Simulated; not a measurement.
# YbCCr4As2, a composed functional: a self-consistent calculation at fixed positions

Program: an electronic-structure code (development build), plane waves with its own PAW datasets. The cell is a stack of two films. It was generated, and needn't be a real material.

## Input

Lengths are in Å, energies in eV and positions fractional. Keys for the starting density, mixing and convergence are left out.

```yaml
crystal:
  lattice:
    - [3.615429, 0.000472, 0.000374]
    - [0.000472, 3.614604, -0.000492]
    - [0.001014, -0.001335, 9.806278]
  atoms:
    - { symbol: Yb, position: [0.056323, 0.039404, 0.121682] }
    - { symbol: C, position: [0.612199, 0.494966, 0.113072] }
    - { symbol: Cr, position: [0.145043, 0.854848, 0.625332] }
    - { symbol: Cr, position: [0.62691, 0.365608, 0.611397] }
    - { symbol: Cr, position: [0.675191, 0.792616, 0.396025] }
    - { symbol: Cr, position: [0.156618, 0.337149, 0.822581] }
    - { symbol: As, position: [0.6908, 0.830392, 0.803422] }
    - { symbol: As, position: [0.221508, 0.322693, 0.460556] }
kpoints:
  mp_grid: { grid: [5, 5, 2], shift: [0.5, 0.5, 0.0] }
magnetization:
  spin_polarized: false
scf:
  occupations: { method: fermi_dirac }
  lower_state_search: "off"
hamiltonian:
  pseudopotentials: { kind: paw }
  xc: { exchange: pbe, correlation: lda }
basis:
  ecutwfc: 420
```

## Result

- Free energy: -37525.8294 eV per cell, -4690.7287 eV per atom (its zero depends on the PAW datasets)
- Energy extrapolated to zero smearing: -37525.6308 eV per cell
- Valence electrons: 114
- k-points at the start of the run: 26
- Spin: not polarised

Electrons near each atom are the smooth valence density's integral over a sphere (radii in Å: Yb 1.40, C 1.06, Cr 1.40, As 1.40). The spheres may overlap, only waves up to 11 Å⁻¹ are summed, and the values aren't ionic charges.

| Atom | Electrons |
|---|---|
| Yb 1 | 22.08 |
| C 2 | 3.43 |
| Cr 3 | 13.94 |
| Cr 4 | 14.11 |
| Cr 5 | 13.24 |
| Cr 6 | 13.43 |
| As 7 | 14.47 |
| As 8 | 14.80 |

Long-wave Fourier components of the smooth valence density, as its integral over the cell times exp(-iG·r), in electrons:

| h k l | d, Å | Re | Im |
|---|---|---|---|
| 0 0 1 | 9.806 | -14.2 | 13.7 |
| 0 0 2 | 4.903 | 0.40 | -12.6 |
| 1 0 0 | 3.615 | 12.8 | -5.16 |
| 0 1 0 | 3.615 | 11.9 | -3.20 |
| 1 0 1 | 3.392 | 13.2 | -6.64 |
| 1 0 -1 | 3.392 | 15.5 | 6.45 |
| 0 1 -1 | 3.392 | 14.4 | 8.12 |
| 0 1 1 | 3.391 | 11.5 | -12.2 |
| 0 0 3 | 3.269 | -23.6 | -23.8 |
| 1 0 2 | 2.910 | -8.61 | -21.7 |
| 0 1 -2 | 2.910 | 2.31 | 4.74 |
| 1 0 -2 | 2.910 | 7.16 | 6.39 |
| 0 1 2 | 2.909 | -11.8 | -22.2 |
| 1 1 0 | 2.557 | -3.70 | -7.45 |

This state isn't known to be the ground state.
